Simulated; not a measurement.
# Ni4La4Cd2, r2SCAN: a self-consistent calculation at fixed positions

Program: an electronic-structure code (development build), plane waves with its own PAW datasets. The cell is a known structure type with other elements put in, then strained and with its atoms displaced. It was generated, and needn't be a real material.

## Input

Lengths are in Å, energies in eV and positions fractional. Keys for the starting density, mixing and convergence are left out.

```yaml
crystal:
  lattice:
    - [7.693551, -0.080384, -0.187512]
    - [-0.080384, 7.7081, 0.058915]
    - [-0.094873, 0.029808, 3.831789]
  atoms:
    - { symbol: Ni, position: [0.352226, 0.867918, 0.045482] }
    - { symbol: Ni, position: [0.10412, 0.362393, 0.042572] }
    - { symbol: Ni, position: [0.610903, 0.130527, 0.005403] }
    - { symbol: Ni, position: [0.880549, 0.610442, 0.00179] }
    - { symbol: La, position: [0.145131, 0.721607, 0.468996] }
    - { symbol: La, position: [0.321804, 0.192015, 0.499225] }
    - { symbol: La, position: [0.821146, 0.326152, 0.490717] }
    - { symbol: La, position: [0.670286, 0.817185, 0.489403] }
    - { symbol: Cd, position: [0.981801, 0.98978, 0.958355] }
    - { symbol: Cd, position: [0.500278, 0.506321, 0.948788] }
kpoints:
  mp_grid: { grid: [3, 3, 5], shift: [0.0, 0.0, 0.5] }
magnetization:
  spin_polarized: false
scf:
  occupations: { method: fermi_dirac, width: 0.1062 }
  lower_state_search: "off"
hamiltonian:
  pseudopotentials: { kind: paw }
  xc: r2scan
basis:
  ecutwfc: 500
```

## Result

- Free energy: -64978.7950 eV per cell, -6497.8795 eV per atom (its zero depends on the PAW datasets)
- Energy extrapolated to zero smearing: -64978.6615 eV per cell
- Valence electrons: 156
- k-points at the start of the run: 23
- Spin: not polarised

Electrons near each atom are the smooth valence density's integral over a sphere (radii in Å: Ni 1.38, La 1.40, Cd 1.40). The spheres may overlap, only waves up to 11 Å⁻¹ are summed, and the values aren't ionic charges.

| Atom | Electrons |
|---|---|
| Ni 1 | 17.60 |
| Ni 2 | 17.56 |
| Ni 3 | 17.52 |
| Ni 4 | 17.63 |
| La 5 | 8.36 |
| La 6 | 8.27 |
| La 7 | 8.27 |
| La 8 | 8.24 |
| Cd 9 | 18.86 |
| Cd 10 | 18.79 |

Long-wave Fourier components of the smooth valence density, as its integral over the cell times exp(-iG·r), in electrons:

| h k l | d, Å | Re | Im |
|---|---|---|---|
| 0 1 0 | 7.706 | 0.12 | 0.66 |
| 1 0 0 | 7.685 | 3.81 | 1.50 |
| 1 -1 0 | 5.498 | -5.33 | -5.34 |
| 1 1 0 | 5.387 | -1.20 | -2.09 |
| 0 2 0 | 3.853 | 12.1 | 3.90 |
| 2 0 0 | 3.843 | 22.4 | 2.18 |
| 0 0 1 | 3.828 | 66.5 | -1.93 |
| 1 0 -1 | 3.495 | 7.77 | 2.47 |
| 1 -2 0 | 3.473 | -27.4 | 0.04 |
| 2 -1 0 | 3.467 | 20.2 | 3.40 |
| 0 1 1 | 3.449 | -0.97 | -1.69 |
| 1 2 0 | 3.417 | 28.6 | 13.5 |
| 2 1 0 | 3.411 | -30.7 | -3.95 |
| 0 1 -1 | 3.409 | -1.71 | 0.66 |

This state isn't known to be the ground state.
